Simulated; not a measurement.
# H8Pt2Na4Ge2O6Li4, r2SCAN: a self-consistent calculation at fixed positions

Program: an electronic-structure code (development build), plane waves with its own PAW datasets. The cell is a stack of two films. It was generated, and needn't be a real material.

## Input

Lengths are in Å, energies in eV and positions fractional. Keys for the starting density, mixing and convergence are left out.

```yaml
crystal:
  lattice:
    - [4.750527, 0.053718, -0.025789]
    - [0.164183, -5.236782, -0.060825]
    - [-0.064037, 0.138549, 12.115114]
  atoms:
    - { symbol: H, position: [0.126789, 0.721622, 0.069025] }
    - { symbol: H, position: [0.645934, 0.208222, 0.36635] }
    - { symbol: H, position: [0.847582, 0.421582, 0.235902] }
    - { symbol: H, position: [0.333506, 0.934932, 0.527619] }
    - { symbol: H, position: [0.611633, 0.202985, 0.102887] }
    - { symbol: H, position: [0.138408, 0.700114, 0.404103] }
    - { symbol: H, position: [0.424746, 0.988679, 0.231095] }
    - { symbol: H, position: [0.918204, 0.482262, 0.536742] }
    - { symbol: Pt, position: [0.603533, 0.212504, 0.227793] }
    - { symbol: Pt, position: [0.135001, 0.728119, 0.524902] }
    - { symbol: Na, position: [0.629965, 0.691053, 0.081953] }
    - { symbol: Na, position: [0.119686, 0.219596, 0.3831] }
    - { symbol: Na, position: [0.133597, 0.19733, 0.085022] }
    - { symbol: Na, position: [0.627437, 0.684883, 0.37795] }
    - { symbol: Ge, position: [0.48582, 0.47841, 0.942185] }
    - { symbol: Ge, position: [0.960641, 0.656939, 0.805191] }
    - { symbol: O, position: [0.12473, 0.522939, 0.918226] }
    - { symbol: O, position: [0.593886, 0.63462, 0.814405] }
    - { symbol: Li, position: [0.955095, 0.186803, 0.67352] }
    - { symbol: Li, position: [0.445793, 0.484588, 0.659344] }
    - { symbol: Li, position: [0.935583, 0.150567, 0.938665] }
    - { symbol: Li, position: [0.430648, 0.002883, 0.801176] }
    - { symbol: O, position: [0.550364, 0.136172, 0.658566] }
    - { symbol: O, position: [0.048238, 0.492557, 0.674384] }
    - { symbol: O, position: [0.572419, 0.176713, 0.931639] }
    - { symbol: O, position: [0.031495, 0.947452, 0.803049] }
kpoints:
  mp_grid: { grid: [4, 4, 2], shift: [0.5, 0.5, 0.5] }
magnetization:
  spin_polarized: false
scf:
  occupations: { method: fermi_dirac, width: 0.0276 }
  lower_state_search: "off"
hamiltonian:
  pseudopotentials: { kind: paw }
  xc: r2scan
basis:
  ecutwfc: 500
```

## Result

- Free energy: -43994.0000 eV per cell, -1692.0769 eV per atom (its zero depends on the PAW datasets)
- Energy extrapolated to zero smearing: -43993.9828 eV per cell
- Valence electrons: 156
- k-points at the start of the run: 16
- Spin: not polarised

Electrons near each atom are the smooth valence density's integral over a sphere (radii in Å: H 0.66, Pt 1.40, Na 1.40, Ge 1.40, O 0.95, Li 1.40). The spheres may overlap, only waves up to 11 Å⁻¹ are summed, and the values aren't ionic charges.

| Atom | Electrons |
|---|---|
| H 1 | 0.57 |
| H 2 | 0.70 |
| H 3 | 0.74 |
| H 4 | 0.82 |
| H 5 | 0.81 |
| H 6 | 0.82 |
| H 7 | 0.85 |
| H 8 | 0.65 |
| Pt 9 | 17.71 |
| Pt 10 | 17.54 |
| Na 11 | 8.65 |
| Na 12 | 8.27 |
| Na 13 | 8.34 |
| Na 14 | 8.27 |
| Ge 15 | 14.92 |
| Ge 16 | 15.70 |
| O 17 | 5.92 |
| O 18 | 5.84 |
| Li 19 | 4.01 |
| Li 20 | 3.50 |
| Li 21 | 3.79 |
| Li 22 | 3.65 |
| O 23 | 5.49 |
| O 24 | 5.76 |
| O 25 | 5.90 |
| O 26 | 5.97 |

Long-wave Fourier components of the smooth valence density, as its integral over the cell times exp(-iG·r), in electrons:

| h k l | d, Å | Re | Im |
|---|---|---|---|
| 0 0 1 | 12.112 | 12.8 | 13.9 |
| 0 0 2 | 6.056 | -0.39 | 13.8 |
| 0 1 0 | 5.237 | -19.5 | 0.60 |
| 0 1 -1 | 4.848 | 14.7 | -0.97 |
| 0 1 1 | 4.767 | -31.3 | -26.8 |
| 1 0 0 | 4.750 | -2.71 | 0.29 |
| 1 0 -1 | 4.437 | -26.2 | -7.32 |
| 1 0 1 | 4.407 | -9.41 | 31.2 |
| 0 0 3 | 4.037 | -7.79 | 2.18 |
| 0 1 -2 | 4.007 | -0.81 | 23.7 |
| 0 1 2 | 3.917 | -19.7 | 3.10 |
| 1 0 -2 | 3.756 | 5.05 | -21.4 |
| 1 0 2 | 3.719 | 0.20 | -20.0 |
| 1 1 0 | 3.554 | 1.88 | 13.2 |

This state isn't known to be the ground state.
